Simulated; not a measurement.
# TiCs2Cl6, r2SCAN: a self-consistent calculation at fixed positions

Program: an electronic-structure code (development build), plane waves with its own PAW datasets. The cell is a slab in vacuum. It was generated, and needn't be a real material.

## Input

Lengths are in Å, energies in eV and positions fractional. Keys for the starting density, mixing and convergence are left out.

```yaml
crystal:
  lattice:
    - [7.212064, 0.0, 0.0]
    - [-3.459873, -6.102533, 0.0]
    - [0.0, 0.0, 18.579556]
  atoms:
    - { symbol: Ti, position: [0.16355, 0.814494, 0.159459] }
    - { symbol: Cs, position: [0.568773, 0.549296, 0.223338] }
    - { symbol: Cs, position: [0.833699, 0.177451, 0.075056] }
    - { symbol: Cl, position: [0.02734, 0.001792, 0.224553] }
    - { symbol: Cl, position: [0.354495, 0.171637, 0.07538] }
    - { symbol: Cl, position: [0.326147, 0.693088, 0.099889] }
    - { symbol: Cl, position: [0.050072, 0.535638, 0.215821] }
    - { symbol: Cl, position: [0.473081, 0.986545, 0.237252] }
    - { symbol: Cl, position: [0.853261, 0.682787, 0.075131] }
kpoints:
  mp_grid: { grid: [3, 3, 1], shift: [0.5, 0.0, 0.0] }
magnetization:
  spin_polarized: false
scf:
  occupations: { method: fermi_dirac }
hamiltonian:
  pseudopotentials: { kind: paw }
  xc: r2scan
basis:
  ecutwfc: 500
```

## Result

- Free energy: -20394.4537 eV per cell, -2266.0504 eV per atom (its zero depends on the PAW datasets)
- Energy extrapolated to zero smearing: -20394.4537 eV per cell
- Valence electrons: 72
- k-points at the start of the run: 5
- Spin: not polarised

Electrons near each atom are the smooth valence density's integral over a sphere (radii in Å: Ti 1.40, Cs 1.40, Cl 1.28). The spheres may overlap, only waves up to 11 Å⁻¹ are summed, and the values aren't ionic charges.

| Atom | Electrons |
|---|---|
| Ti 1 | 11.52 |
| Cs 2 | 6.70 |
| Cs 3 | 6.68 |
| Cl 4 | 6.27 |
| Cl 5 | 6.20 |
| Cl 6 | 6.39 |
| Cl 7 | 6.43 |
| Cl 8 | 6.24 |
| Cl 9 | 6.22 |

Long-wave Fourier components of the smooth valence density, as its integral over the cell times exp(-iG·r), in electrons:

| h k l | d, Å | Re | Im |
|---|---|---|---|
| 0 0 1 | 18.580 | 36.5 | -53.1 |
| 0 0 2 | 9.290 | -16.3 | -41.8 |
| 1 0 0 | 6.274 | 5.37 | -9.53 |
| 0 0 3 | 6.193 | -20.1 | -3.86 |
| 1 -1 0 | 6.144 | -7.62 | -11.1 |
| 0 1 0 | 6.103 | 5.30 | 12.9 |
| 1 0 1 | 5.944 | -4.85 | -7.93 |
| 1 0 -1 | 5.944 | 13.0 | -0.32 |
| 1 -1 1 | 5.833 | -12.9 | 0.05 |
| 1 -1 -1 | 5.833 | 4.02 | -11.9 |
| 0 1 1 | 5.798 | 14.5 | 1.20 |
| 0 1 -1 | 5.798 | -9.57 | 8.89 |
| 1 0 2 | 5.199 | -9.00 | 0.27 |
| 1 0 -2 | 5.199 | 7.71 | 11.6 |

This state isn't known to be the ground state.
